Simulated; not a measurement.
# NdSe, PBE0: a self-consistent calculation at fixed positions

Program: an electronic-structure code (development build), plane waves with its own PAW datasets. The cell is a known structure type with other elements put in, at an estimated volume. It was generated, and needn't be a real material.

## Input

Lengths are in Å, energies in eV and positions fractional. Keys for the starting density, mixing and convergence are left out.

```yaml
crystal:
  lattice:
    - [0.0, 2.963808, 2.963808]
    - [2.963808, 0.0, 2.963808]
    - [2.963808, 2.963808, 0.0]
  atoms:
    - { symbol: Nd, position: [0.0, 0.0, 0.0] }
    - { symbol: Se, position: [0.5, 0.5, 0.5] }
kpoints:
  mp_grid: { grid: [3, 3, 3], shift: [0, 0, 0] }
magnetization:
  spin_polarized: false
scf:
  occupations: { method: fermi_dirac }
hamiltonian:
  pseudopotentials: { kind: paw }
  xc: pbe0
basis:
  ecutwfc: 420
```

## Result

The hybrid ran on the mesh above. Its free energy and density were then corrected to a 5×5×5 mesh, by adding the change that a PBE run showed between the two meshes.

- Free energy: -12803.6819 eV per cell, -6401.8409 eV per atom (its zero depends on the PAW datasets)
- Valence electrons: 30
- Spin: not polarised

Electrons near each atom are the smooth valence density's integral over a sphere (radii in Å: Nd 1.40, Se 1.40). The spheres may overlap, only waves up to 11 Å⁻¹ are summed, and the values aren't ionic charges.

| Atom | Electrons |
|---|---|
| Nd 1 | 11.53 |
| Se 2 | 15.27 |

Long-wave Fourier components of the smooth valence density, as its integral over the cell times exp(-iG·r), in electrons:

| h k l | d, Å | Re | Im |
|---|---|---|---|
| 0 0 1 | 3.422 | -4.20 | 0.00 |
| 0 1 0 | 3.422 | -4.21 | 0.00 |
| 1 0 0 | 3.422 | -4.20 | 0.00 |
| 1 1 1 | 3.422 | -4.20 | 0.00 |
| 0 1 1 | 2.964 | 17.4 | 0.00 |
| 1 0 1 | 2.964 | 17.3 | 0.00 |
| 1 1 0 | 2.964 | 17.3 | 0.00 |
| 1 2 1 | 2.096 | 11.7 | 0.00 |
| 2 1 1 | 2.096 | 11.7 | 0.00 |
| 0 1 -1 | 2.096 | 11.7 | 0.00 |
| 1 0 -1 | 2.096 | 11.7 | 0.00 |
| 1 1 2 | 2.096 | 11.8 | 0.00 |
| 1 -1 0 | 2.096 | 11.7 | 0.00 |
| 1 1 -1 | 1.787 | -4.50 | 0.00 |

This state isn't known to be the ground state.
